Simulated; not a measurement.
# CrF6Mg, PBE: a self-consistent calculation at fixed positions

Program: an electronic-structure code (development build), plane waves with its own PAW datasets. The cell is strained, with displaced atoms. It was generated, and needn't be a real material.

## Input

Lengths are in Å, energies in eV and positions fractional. Keys for the starting density, mixing and convergence are left out.

```yaml
crystal:
  lattice:
    - [5.137897, 0.022248, 0.022847]
    - [-2.549681, 4.326624, -0.014367]
    - [0.006816, -2.894753, 4.448848]
  atoms:
    - { symbol: Cr, position: [0.978574, 0.991296, 0.984733] }
    - { symbol: F, position: [0.2389, 0.894347, 0.758428] }
    - { symbol: F, position: [0.84349, 0.102589, 0.761279] }
    - { symbol: F, position: [0.666558, 0.521751, 0.752234] }
    - { symbol: F, position: [0.76446, 0.092304, 0.231981] }
    - { symbol: F, position: [0.140107, 0.922576, 0.26119] }
    - { symbol: F, position: [0.328413, 0.488759, 0.243168] }
    - { symbol: Mg, position: [0.505324, 0.017783, 0.509455] }
kpoints:
  mp_grid: { grid: [4, 5, 4], shift: [0.0, 0.0, 0.0] }
magnetization:
  spin_polarized: false
scf:
  occupations: { method: fermi_dirac }
  lower_state_search: "off"
hamiltonian:
  pseudopotentials: { kind: paw }
  xc: pbe
basis:
  ecutwfc: 420
```

## Result

- Free energy: -10156.9514 eV per cell, -1269.6189 eV per atom (its zero depends on the PAW datasets)
- Energy extrapolated to zero smearing: -10156.7708 eV per cell
- Valence electrons: 66
- k-points at the start of the run: 42
- Spin: not polarised

Electrons near each atom are the smooth valence density's integral over a sphere (radii in Å: Cr 1.40, F 0.96, Mg 1.40). The spheres may overlap, only waves up to 11 Å⁻¹ are summed, and the values aren't ionic charges.

| Atom | Electrons |
|---|---|
| Cr 1 | 15.17 |
| F 2 | 6.72 |
| F 3 | 6.76 |
| F 4 | 6.78 |
| F 5 | 6.75 |
| F 6 | 6.71 |
| F 7 | 6.72 |
| Mg 8 | 10.01 |

Long-wave Fourier components of the smooth valence density, as its integral over the cell times exp(-iG·r), in electrons:

| h k l | d, Å | Re | Im |
|---|---|---|---|
| 0 0 1 | 4.447 | 4.32 | 1.51 |
| 1 0 0 | 4.220 | 5.12 | 1.88 |
| 1 -1 0 | 4.171 | 4.46 | 1.01 |
| 0 1 -1 | 4.127 | 5.11 | 0.04 |
| 1 -1 1 | 3.689 | 25.3 | 1.58 |
| 1 0 -1 | 3.683 | 25.7 | 2.27 |
| 0 1 0 | 3.634 | 25.4 | -0.25 |
| 1 0 1 | 2.675 | 7.82 | 1.40 |
| 1 -1 -1 | 2.648 | 7.70 | 3.31 |
| 0 1 -2 | 2.646 | 9.39 | -2.14 |
| 2 -1 0 | 2.569 | 2.65 | 1.54 |
| 1 1 -1 | 2.530 | 2.27 | 0.64 |
| 1 -2 1 | 2.511 | 1.53 | -0.30 |
| 1 -1 2 | 2.290 | 1.41 | 1.98 |

This state isn't known to be the ground state.
